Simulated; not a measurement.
# Be4O4, HSE06: a self-consistent calculation at fixed positions

Program: an electronic-structure code (development build), plane waves with its own PAW datasets. The cell is strained, with displaced atoms. It was generated, and needn't be a real material.

## Input

Lengths are in Å, energies in eV and positions fractional. Keys for the starting density, mixing and convergence are left out.

```yaml
crystal:
  lattice:
    - [4.057135, 2.34143, 0.003393]
    - [-1.351921, 2.340638, 0.000675]
    - [0.002205, 0.002538, 4.383494]
  atoms:
    - { symbol: Be, position: [0.14797, 0.533396, 0.974946] }
    - { symbol: Be, position: [0.629236, 0.01125, 0.003196] }
    - { symbol: Be, position: [0.341295, 0.940151, 0.487888] }
    - { symbol: Be, position: [0.82883, 0.492273, 0.497747] }
    - { symbol: O, position: [0.149289, 0.497612, 0.405256] }
    - { symbol: O, position: [0.655203, 0.977081, 0.366646] }
    - { symbol: O, position: [0.324861, 0.059725, 0.891843] }
    - { symbol: O, position: [0.848889, 0.514231, 0.863991] }
kpoints:
  mp_grid: { grid: [2, 4, 3], shift: [0, 0, 0] }
magnetization:
  spin_polarized: false
scf:
  occupations: { method: cold, width: 0.0335 }
hamiltonian:
  pseudopotentials: { kind: paw }
  xc: hse06
basis:
  ecutwfc: 420
```

## Result

The hybrid ran on the mesh above. Its free energy and density were then corrected to a 4×7×4 mesh, by adding the change that a PBE run showed between the two meshes.

- Free energy: -2651.9677 eV per cell, -331.4960 eV per atom (its zero depends on the PAW datasets)
- Valence electrons: 32
- k-points at the start of the run: 14
- Spin: not polarised

Electrons near each atom are the smooth valence density's integral over a sphere (radii in Å: Be 1.31, O 0.95). The spheres may overlap, only waves up to 11 Å⁻¹ are summed, and the values aren't ionic charges.

| Atom | Electrons |
|---|---|
| Be 1 | 4.74 |
| Be 2 | 4.34 |
| Be 3 | 4.39 |
| Be 4 | 4.72 |
| O 5 | 5.96 |
| O 6 | 5.99 |
| O 7 | 5.99 |
| O 8 | 5.97 |

Long-wave Fourier components of the smooth valence density, as the integral over the cell of the density times exp(-iG·r), in electrons:

| h k l | d, Å | Re | Im |
|---|---|---|---|
| 1 0 0 | 4.684 | 0.76 | -0.36 |
| 0 0 1 | 4.383 | -0.35 | 0.47 |
| 1 0 1 | 3.203 | 0.12 | 0.98 |
| 1 0 -1 | 3.198 | -0.98 | -1.51 |
| 0 1 0 | 2.703 | -0.35 | -0.45 |
| 2 0 0 | 2.342 | -6.22 | -0.50 |
| 1 -1 0 | 2.342 | -6.80 | -0.59 |
| 1 1 0 | 2.341 | -10.5 | 0.40 |
| 0 1 1 | 2.301 | 1.90 | -2.55 |
| 0 1 -1 | 2.300 | -0.07 | 0.11 |
| 0 0 2 | 2.192 | 1.90 | 13.7 |
| 2 0 1 | 2.067 | -8.39 | 7.67 |
| 1 1 1 | 2.066 | 6.12 | -7.01 |
| 1 -1 1 | 2.066 | 8.96 | -7.47 |

This state isn't known to be the ground state.
